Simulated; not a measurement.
# Ho2Bi2, PBE +U: a self-consistent calculation at fixed positions

Program: an electronic-structure code (development build), plane waves with its own PAW datasets. The cell matches entry 9008643 of the Crystallography Open Database, at 1.008 times its volume per atom.

## Input

Lengths are in Å, energies in eV and positions fractional. Keys for the starting density, mixing and convergence are left out.

```yaml
crystal:
  lattice:
    - [3.12200877, 6.24401754, 3.12200877]
    - [3.12200877, 0.0, 3.12200877]
    - [-3.12200877, 0.0, 3.12200877]
  atoms:
    - { symbol: Ho, position: [0.0, 0.0, 0.0], spin: 4.0 }
    - { symbol: Ho, position: [0.5, 0.0, 0.5], spin: 4.0 }
    - { symbol: Bi, position: [0.0, 0.5, 0.5] }
    - { symbol: Bi, position: [0.5, 0.5, 0.0] }
kpoints:
  mp_grid: { grid: [3, 5, 4], shift: [0.5, 0.5, 0.0] }
magnetization:
  spin_polarized: true
scf:
  occupations: { method: fermi_dirac }
hamiltonian:
  pseudopotentials: { kind: paw }
  xc: pbe
  hubbard:
    projectors: all-electron-ortho-atomic
    sites: [{ species: Ho, l: f, u_eff: 5.54 }]
basis:
  ecutwfc: 420
```

## Result

- Free energy: -47433.7433 eV per cell, -11858.4358 eV per atom (its zero depends on the PAW datasets)
- Energy extrapolated to zero smearing: -47433.7290 eV per cell
- Valence electrons: 72
- k-points at the start of the run: 31 (the crystal's symmetry wasn't imposed)
- Spin: collinear
- Total spin moment of the cell: about 8.0 μB

Electrons near each atom are the smooth valence density's integral over a sphere (radii in Å: Ho 1.40, Bi 1.40). The spheres may overlap, only waves up to 11 Å⁻¹ are summed, and the values aren't ionic charges. The spin moments are the program's own, from other spheres that don't overlap.

| Atom | Electrons | Spin moment, μB |
|---|---|---|
| Ho 1 | 18.72 | 4.00 |
| Ho 2 | 18.72 | 4.00 |
| Bi 3 | 13.11 | -0.03 |
| Bi 4 | 13.11 | -0.03 |

Long-wave Fourier components of the smooth valence density, as its integral over the cell times exp(-iG·r), in electrons:

| h k l | d, Å | Re | Im |
|---|---|---|---|
| 0 1 0 | 3.605 | 10.9 | 0.00 |
| 1 0 1 | 3.605 | 10.9 | 0.00 |
| 1 0 -1 | 3.605 | 10.9 | 0.00 |
| 2 1 0 | 3.605 | 10.9 | 0.00 |
| 1 1 -1 | 3.122 | 43.9 | 0.00 |
| 1 1 1 | 3.122 | 43.9 | 0.00 |
| 2 0 0 | 3.122 | 43.9 | 0.00 |
| 1 -1 1 | 2.208 | 31.0 | 0.00 |
| 2 2 0 | 2.208 | 31.0 | 0.00 |
| 3 1 1 | 2.208 | 31.0 | 0.00 |
| 3 1 -1 | 2.208 | 31.0 | 0.00 |
| 0 0 2 | 2.208 | 31.0 | 0.00 |
| 1 -1 -1 | 2.208 | 31.0 | 0.00 |
| 0 1 2 | 1.883 | 9.65 | 0.00 |

This state isn't known to be the ground state. An open f shell has many self-consistent states, and a run often ends in a higher one.
